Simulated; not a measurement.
# P2Sr2Ag2, r2SCAN: a self-consistent calculation at fixed positions

Program: an electronic-structure code (development build), plane waves with its own PAW datasets. The cell is strained, with displaced atoms. It was generated, and needn't be a real material.

## Input

Lengths are in Å, energies in eV and positions fractional. Keys for the starting density, mixing and convergence are left out.

```yaml
crystal:
  lattice:
    - [4.353115, 0.000734, -0.050702]
    - [-2.175922, 3.740084, 0.016372]
    - [-0.094643, -0.019353, 8.234408]
  atoms:
    - { symbol: P, position: [0.340019, 0.69681, 0.263661] }
    - { symbol: P, position: [0.742648, 0.319536, 0.74605] }
    - { symbol: Sr, position: [0.982038, 0.986821, 0.036399] }
    - { symbol: Sr, position: [0.964405, 0.027003, 0.458581] }
    - { symbol: Ag, position: [0.339138, 0.713375, 0.771111] }
    - { symbol: Ag, position: [0.581947, 0.277647, 0.280489] }
kpoints:
  mp_grid: { grid: [5, 5, 3], shift: [0.0, 0.5, 0.0] }
magnetization:
  spin_polarized: false
scf:
  occupations: { method: fermi_dirac }
  lower_state_search: "off"
hamiltonian:
  pseudopotentials: { kind: paw }
  xc: r2scan
basis:
  ecutwfc: 500
```

## Result

- Free energy: -23839.4890 eV per cell, -3973.2482 eV per atom (its zero depends on the PAW datasets)
- Energy extrapolated to zero smearing: -23839.4754 eV per cell
- Valence electrons: 68
- k-points at the start of the run: 38
- Spin: not polarised

Electrons near each atom are the smooth valence density's integral over a sphere (radii in Å: P 1.39, Sr 1.40, Ag 1.40). The spheres may overlap, only waves up to 11 Å⁻¹ are summed, and the values aren't ionic charges.

| Atom | Electrons |
|---|---|
| P 1 | 4.94 |
| P 2 | 4.68 |
| Sr 3 | 8.06 |
| Sr 4 | 8.18 |
| Ag 5 | 18.33 |
| Ag 6 | 18.49 |

Long-wave Fourier components of the smooth valence density, as the integral over the cell of the density times exp(-iG·r), in electrons:

| h k l | d, Å | Re | Im |
|---|---|---|---|
| 0 0 1 | 8.233 | -1.48 | -3.92 |
| 0 0 2 | 4.116 | -23.5 | 10.4 |
| 1 0 0 | 3.762 | -10.4 | -2.80 |
| 1 -1 0 | 3.761 | -7.99 | 0.00 |
| 0 1 0 | 3.740 | 3.68 | -0.51 |
| 1 0 -1 | 3.451 | -12.7 | -6.47 |
| 1 -1 -1 | 3.444 | 19.1 | 9.99 |
| 0 1 -1 | 3.412 | 22.5 | 9.10 |
| 0 1 1 | 3.399 | -22.0 | 1.97 |
| 1 -1 1 | 3.399 | -18.6 | -6.29 |
| 1 0 1 | 3.393 | 15.8 | -0.16 |
| 1 0 -2 | 2.809 | 23.6 | 10.9 |
| 1 -1 -2 | 2.801 | 20.3 | 7.00 |
| 0 1 -2 | 2.775 | 11.4 | 0.62 |

This state isn't known to be the ground state.
